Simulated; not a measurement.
# Ir2V2, a composed functional: a self-consistent calculation at fixed positions

Program: an electronic-structure code (development build), plane waves with its own PAW datasets. The cell is strained, with displaced atoms. It was generated, and needn't be a real material.

## Input

Lengths are in Å, energies in eV and positions fractional. Keys for the starting density, mixing and convergence are left out.

```yaml
crystal:
  lattice:
    - [2.843074, 3.290656, 0.031079]
    - [2.881123, -3.32327, -0.040414]
    - [0.004507, -0.029588, -2.783847]
  atoms:
    - { symbol: Ir, position: [0.226322, 0.791191, 0.504803] }
    - { symbol: Ir, position: [0.755917, 0.201979, 0.484027] }
    - { symbol: V, position: [0.254358, 0.260435, 0.005552] }
    - { symbol: V, position: [0.682511, 0.743719, 0.033818] }
kpoints:
  mp_grid: { grid: [3, 3, 5], shift: [0, 0, 0] }
magnetization:
  spin_polarized: false
scf:
  occupations: { method: fermi_dirac, width: 0.1499 }
hamiltonian:
  pseudopotentials: { kind: paw }
  xc:
    exchange: pbe
    correlation: pbe
    exx: [{ coeff: 0.354, omega: 0.598 }, { coeff: 0.121 }]
basis:
  ecutwfc: 420
```

## Result

The hybrid ran on the mesh above. Its free energy and density were then corrected to a 4×4×6 mesh, by adding the change that a PBE run showed between the two meshes.

- Free energy: -29696.1100 eV per cell, -7424.0275 eV per atom (its zero depends on the PAW datasets)
- Valence electrons: 60
- k-points at the start of the run: 23
- Spin: not polarised

Electrons near each atom are the smooth valence density's integral over a sphere (radii in Å: Ir 1.40, V 1.40). The spheres may overlap, only waves up to 11 Å⁻¹ are summed, and the values aren't ionic charges.

| Atom | Electrons |
|---|---|
| Ir 1 | 16.44 |
| Ir 2 | 16.43 |
| V 3 | 12.76 |
| V 4 | 12.86 |

Long-wave Fourier components of the smooth valence density, as its integral over the cell times exp(-iG·r), in electrons:

| h k l | d, Å | Re | Im |
|---|---|---|---|
| 0 1 0 | 4.352 | 6.11 | 0.16 |
| 1 0 0 | 4.303 | -2.15 | -0.77 |
| 1 -1 0 | 3.306 | -3.04 | 3.03 |
| 1 1 0 | 2.862 | 3.55 | -1.41 |
| 0 0 1 | 2.783 | -2.88 | -2.61 |
| 0 1 1 | 2.362 | -4.56 | -0.36 |
| 1 0 -1 | 2.350 | -6.28 | -1.37 |
| 0 1 -1 | 2.328 | -4.97 | -0.17 |
| 1 0 1 | 2.325 | -2.19 | -0.17 |
| 0 2 0 | 2.176 | -23.2 | -0.15 |
| 1 -1 -1 | 2.152 | 22.8 | 3.89 |
| 2 0 0 | 2.152 | -22.6 | -5.62 |
| 1 -1 1 | 2.107 | 23.6 | 1.86 |
| 1 -2 0 | 2.065 | -5.82 | 0.26 |

This state isn't known to be the ground state.
